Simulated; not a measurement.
# B2I2O2, a composed functional: a self-consistent calculation at fixed positions

Program: an electronic-structure code (development build), plane waves with its own PAW datasets. The cell is a known structure type with other elements put in, at an estimated volume, with no exact symmetry. It was generated, and needn't be a real material.

## Input

Lengths are in Å, energies in eV and positions fractional. Keys for the starting density, mixing and convergence are left out.

```yaml
crystal:
  lattice:
    - [3.39862748, -0.00039632, -0.00053207]
    - [-0.00039632, 3.38777808, -0.00426148]
    - [-0.00126626, -0.0101479, 8.08658536]
  atoms:
    - { symbol: B, position: [0.744598, 0.725994, 0.38286] }
    - { symbol: B, position: [0.279699, 0.253559, 0.618547] }
    - { symbol: I, position: [0.246204, 0.264528, 0.17277] }
    - { symbol: I, position: [0.779099, 0.741082, 0.830406] }
    - { symbol: O, position: [0.736401, 0.250677, 0.514874] }
    - { symbol: O, position: [0.227794, 0.775092, 0.487708] }
kpoints:
  mp_grid: { grid: [5, 5, 3], shift: [0.5, 0.5, 0.0] }
magnetization:
  spin_polarized: false
scf:
  occupations: { method: fermi_dirac }
  lower_state_search: "off"
hamiltonian:
  pseudopotentials: { kind: paw }
  xc: { exchange: pbe, correlation: none }
basis:
  ecutwfc: 420
```

## Result

- Free energy: -16282.5756 eV per cell, -2713.7626 eV per atom (its zero depends on the PAW datasets)
- Energy extrapolated to zero smearing: -16282.5152 eV per cell
- Valence electrons: 52
- k-points at the start of the run: 38
- Spin: not polarised

Electrons near each atom are the smooth valence density's integral over a sphere (radii in Å: B 1.15, I 1.40, O 0.95). The spheres may overlap, only waves up to 11 Å⁻¹ are summed, and the values aren't ionic charges.

| Atom | Electrons |
|---|---|
| B 1 | 2.22 |
| B 2 | 2.26 |
| I 3 | 15.02 |
| I 4 | 15.01 |
| O 5 | 5.57 |
| O 6 | 5.55 |

Long-wave Fourier components of the smooth valence density, as its integral over the cell times exp(-iG·r), in electrons:

| h k l | d, Å | Re | Im |
|---|---|---|---|
| 0 0 1 | 8.087 | -0.47 | -0.04 |
| 0 0 2 | 4.043 | -3.41 | 0.11 |
| 1 0 0 | 3.399 | 2.23 | -0.13 |
| 0 1 0 | 3.388 | -1.17 | -0.05 |
| 1 0 -1 | 3.134 | 18.3 | -1.19 |
| 1 0 1 | 3.133 | -16.3 | 1.30 |
| 0 1 -1 | 3.127 | 14.6 | -0.13 |
| 0 1 1 | 3.122 | -17.1 | 0.63 |
| 0 0 3 | 2.696 | -24.8 | 0.72 |
| 1 0 -2 | 2.602 | 14.2 | -1.05 |
| 1 0 2 | 2.601 | -15.7 | 1.83 |
| 0 1 -2 | 2.600 | 19.0 | 0.01 |
| 0 1 2 | 2.594 | -16.3 | 0.51 |
| 1 -1 0 | 2.400 | 10.1 | -2.61 |

This state isn't known to be the ground state.
